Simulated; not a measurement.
# ReO6YSr2, PBE: a self-consistent calculation at fixed positions

Program: an electronic-structure code (development build), plane waves with its own PAW datasets. The cell is a slab in vacuum. It was generated, and needn't be a real material.

## Input

Lengths are in Å, energies in eV and positions fractional. Keys for the starting density, mixing and convergence are left out.

```yaml
crystal:
  lattice:
    - [8.330901, 0.0, 0.0]
    - [-0.07192, 5.83188, 0.0]
    - [0.0, 0.0, 18.72121359]
  atoms:
    - { symbol: Re, position: [0.37618, 0.623174, 0.53247012] }
    - { symbol: O, position: [0.62027, 0.634426, 0.5454468] }
    - { symbol: O, position: [0.372505, 0.88149, 0.46110033] }
    - { symbol: O, position: [0.129854, 0.631984, 0.53745594] }
    - { symbol: O, position: [0.865088, 0.896282, 0.46171282] }
    - { symbol: O, position: [0.868167, 0.373484, 0.4540304] }
    - { symbol: O, position: [0.373272, 0.372059, 0.46294219] }
    - { symbol: "Y", position: [0.878719, 0.637707, 0.54142184] }
    - { symbol: Sr, position: [0.633363, 0.129673, 0.54537024] }
    - { symbol: Sr, position: [0.114718, 0.11153, 0.54596961] }
kpoints:
  mp_grid: { grid: [2, 3, 1], shift: [0.5, 0.0, 0.0] }
magnetization:
  spin_polarized: false
scf:
  occupations: { method: fermi_dirac }
  lower_state_search: "off"
hamiltonian:
  pseudopotentials: { kind: paw }
  xc: pbe
efield:
  axis: 3
  dipole_correction: true
basis:
  ecutwfc: 420
```

## Result

- Free energy: -25206.3917 eV per cell, -2520.6392 eV per atom (its zero depends on the PAW datasets)
- Energy extrapolated to zero smearing: -25206.2233 eV per cell
- Valence electrons: 82
- k-points at the start of the run: 3
- Spin: not polarised

Electrons near each atom are the smooth valence density's integral over a sphere (radii in Å: Re 1.40, O 0.95, Y 1.40, Sr 1.40). The spheres may overlap, only waves up to 11 Å⁻¹ are summed, and the values aren't ionic charges.

| Atom | Electrons |
|---|---|
| Re 1 | 13.56 |
| O 2 | 5.61 |
| O 3 | 5.41 |
| O 4 | 5.63 |
| O 5 | 5.42 |
| O 6 | 5.35 |
| O 7 | 5.43 |
| Y 8 | 9.30 |
| Sr 9 | 7.93 |
| Sr 10 | 7.93 |

Long-wave Fourier components of the smooth valence density, as its integral over the cell times exp(-iG·r), in electrons:

| h k l | d, Å | Re | Im |
|---|---|---|---|
| 0 0 1 | 18.721 | -78.0 | 7.99 |
| 0 0 2 | 9.361 | 67.0 | -14.2 |
| 1 0 0 | 8.330 | -2.42 | -1.92 |
| 1 0 1 | 7.611 | 2.77 | 1.58 |
| 1 0 -1 | 7.611 | 2.09 | 2.51 |
| 0 0 3 | 6.240 | -51.4 | 17.6 |
| 1 0 2 | 6.223 | -3.10 | -1.53 |
| 1 0 -2 | 6.223 | -1.80 | -3.23 |
| 0 1 0 | 5.832 | -10.3 | 12.5 |
| 0 1 1 | 5.568 | 6.92 | -14.3 |
| 0 1 -1 | 5.568 | 13.1 | -9.90 |
| 1 0 3 | 4.994 | 3.37 | 1.75 |
| 1 0 -3 | 4.994 | 1.54 | 3.94 |
| 0 1 2 | 4.950 | -3.21 | 15.3 |

This state isn't known to be the ground state.
